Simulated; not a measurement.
# Ga4Pr2, BLYP +U: a self-consistent calculation at fixed positions

Program: an electronic-structure code (development build), plane waves with its own PAW datasets. The cell is strained, with displaced atoms. It was generated, and needn't be a real material.

## Input

Lengths are in Å, energies in eV and positions fractional. Keys for the starting density, mixing and convergence are left out.

```yaml
crystal:
  lattice:
    - [6.522434, 3.761615, -0.009183]
    - [-2.173974, 3.761319, 0.002972]
    - [-0.006079, -7.7e-05, 4.351616]
  atoms:
    - { symbol: Ga, position: [0.181415, 0.518577, 0.516966] }
    - { symbol: Ga, position: [0.670982, 0.995976, 0.508994] }
    - { symbol: Ga, position: [0.345032, 0.037022, 0.507012] }
    - { symbol: Ga, position: [0.838682, 0.470133, 0.511277] }
    - { symbol: Pr, position: [0.000665, 0.013969, 0.009878] }
    - { symbol: Pr, position: [0.495013, 0.523357, 0.962023] }
kpoints:
  mp_grid: { grid: [3, 4, 4], shift: [0.0, 0.5, 0.0] }
magnetization:
  spin_polarized: false
scf:
  occupations: { method: fermi_dirac }
hamiltonian:
  pseudopotentials: { kind: paw }
  xc: blyp
  hubbard:
    projectors: all-electron-ortho-atomic
    sites: [{ species: Pr, l: f, u_eff: 6.81 }]
basis:
  ecutwfc: 420
```

## Result

- Free energy: -29078.9068 eV per cell, -4846.4845 eV per atom (its zero depends on the PAW datasets)
- Energy extrapolated to zero smearing: -29078.8643 eV per cell
- Valence electrons: 78
- k-points at the start of the run: 24
- Spin: not polarised

Electrons near each atom are the smooth valence density's integral over a sphere (radii in Å: Ga 1.40, Pr 1.40). The spheres may overlap, only waves up to 11 Å⁻¹ are summed, and the values aren't ionic charges.

| Atom | Electrons |
|---|---|
| Ga 1 | 12.21 |
| Ga 2 | 12.22 |
| Ga 3 | 12.24 |
| Ga 4 | 12.18 |
| Pr 5 | 10.28 |
| Pr 6 | 10.34 |

Eigenvalues of the Hubbard occupation matrices (for one spin):

- Pr 5 4f: 0.00 0.00 0.00 0.00 0.00 0.01 0.99
- Pr 6 4f: 0.00 0.00 0.00 0.00 0.01 0.01 0.99

Long-wave Fourier components of the smooth valence density, as its integral over the cell times exp(-iG·r), in electrons:

| h k l | d, Å | Re | Im |
|---|---|---|---|
| 1 0 0 | 7.529 | -1.12 | -0.49 |
| 0 0 1 | 4.352 | -26.5 | 4.47 |
| 0 1 0 | 4.344 | 0.00 | -2.49 |
| 1 0 -1 | 3.772 | 0.86 | 1.69 |
| 2 0 0 | 3.765 | -6.01 | 2.76 |
| 1 -1 0 | 3.764 | -6.17 | 2.68 |
| 1 0 1 | 3.764 | 1.44 | -2.09 |
| 1 1 0 | 3.761 | -5.06 | 0.65 |
| 0 1 1 | 3.077 | 0.01 | 0.45 |
| 0 1 -1 | 3.072 | 0.30 | 5.26 |
| 2 0 -1 | 2.850 | 27.6 | -1.38 |
| 1 -1 -1 | 2.850 | 28.4 | 1.07 |
| 2 -1 0 | 2.846 | -2.74 | -1.88 |
| 1 1 -1 | 2.846 | 27.2 | -2.69 |

This state isn't known to be the ground state.
